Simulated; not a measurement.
# Br4Zn8N4, a composed functional: a self-consistent calculation at fixed positions

Program: an electronic-structure code (development build), plane waves with its own PAW datasets. The cell is strained, with displaced atoms. It was generated, and needn't be a real material.

## Input

Lengths are in Å, energies in eV and positions fractional. Keys for the starting density, mixing and convergence are left out.

```yaml
crystal:
  lattice:
    - [6.085685, -0.005599, -0.013513]
    - [-0.006885, 7.469662, 0.013932]
    - [-0.013235, 0.011099, 5.949064]
  atoms:
    - { symbol: Br, position: [0.415391, 0.382736, 0.372447] }
    - { symbol: Br, position: [0.578339, 0.610657, 0.867779] }
    - { symbol: Br, position: [0.095006, 0.873377, 0.885494] }
    - { symbol: Br, position: [0.918643, 0.111915, 0.371116] }
    - { symbol: Zn, position: [0.635427, 0.68831, 0.344483] }
    - { symbol: Zn, position: [0.35867, 0.30553, 0.829517] }
    - { symbol: Zn, position: [0.867518, 0.180806, 0.837479] }
    - { symbol: Zn, position: [0.115991, 0.805674, 0.334488] }
    - { symbol: Zn, position: [0.492296, 0.980038, 0.657737] }
    - { symbol: Zn, position: [0.516682, 0.025756, 0.154053] }
    - { symbol: Zn, position: [0.024175, 0.464783, 0.166066] }
    - { symbol: Zn, position: [0.97005, 0.55083, 0.656953] }
    - { symbol: "N", position: [0.429665, 0.879245, 0.363754] }
    - { symbol: "N", position: [0.568389, 0.120545, 0.88117] }
    - { symbol: "N", position: [0.067454, 0.373202, 0.886765] }
    - { symbol: "N", position: [0.916782, 0.609946, 0.366291] }
kpoints:
  mp_grid: { grid: [3, 3, 3], shift: [0.0, 0.0, 0.5] }
magnetization:
  spin_polarized: false
scf:
  occupations: { method: fermi_dirac }
  lower_state_search: "off"
hamiltonian:
  pseudopotentials: { kind: paw }
  xc:
    exchange: { pbe: { weight: 1.0, kappa: 0.465, mu: 0.2046 } }
    correlation: lda
basis:
  ecutwfc: 420
```

## Result

- Free energy: -39503.5435 eV per cell, -2468.9715 eV per atom (its zero depends on the PAW datasets)
- Energy extrapolated to zero smearing: -39503.5435 eV per cell
- Valence electrons: 144
- k-points at the start of the run: 14
- Spin: not polarised

Electrons near each atom are the smooth valence density's integral over a sphere (radii in Å: Br 1.40, Zn 1.40, N 1.02). The spheres may overlap, only waves up to 11 Å⁻¹ are summed, and the values aren't ionic charges.

| Atom | Electrons |
|---|---|
| Br 1 | 6.15 |
| Br 2 | 6.16 |
| Br 3 | 6.14 |
| Br 4 | 6.16 |
| Zn 5 | 11.85 |
| Zn 6 | 11.75 |
| Zn 7 | 11.69 |
| Zn 8 | 11.60 |
| Zn 9 | 11.89 |
| Zn 10 | 12.19 |
| Zn 11 | 12.15 |
| Zn 12 | 11.72 |
| N 13 | 5.07 |
| N 14 | 5.18 |
| N 15 | 5.03 |
| N 16 | 5.23 |

Long-wave Fourier components of the smooth valence density, as its integral over the cell times exp(-iG·r), in electrons:

| h k l | d, Å | Re | Im |
|---|---|---|---|
| 0 1 0 | 7.470 | 0.69 | 0.69 |
| 1 0 0 | 6.086 | 0.70 | 1.26 |
| 0 0 1 | 5.949 | 0.04 | -0.80 |
| 1 -1 0 | 4.722 | -26.1 | -1.37 |
| 1 1 0 | 4.714 | -29.6 | 2.15 |
| 0 1 1 | 4.662 | 25.8 | -21.9 |
| 0 1 -1 | 4.645 | -22.6 | -24.1 |
| 1 0 -1 | 4.263 | 0.48 | -0.49 |
| 1 0 1 | 4.245 | -0.32 | -3.93 |
| 0 2 0 | 3.735 | 9.60 | -3.68 |
| 1 -1 -1 | 3.709 | 1.49 | 7.49 |
| 1 1 -1 | 3.696 | 6.41 | 5.30 |
| 1 1 1 | 3.693 | -4.55 | 6.08 |
| 1 -1 1 | 3.688 | -5.12 | 9.28 |

This state isn't known to be the ground state.
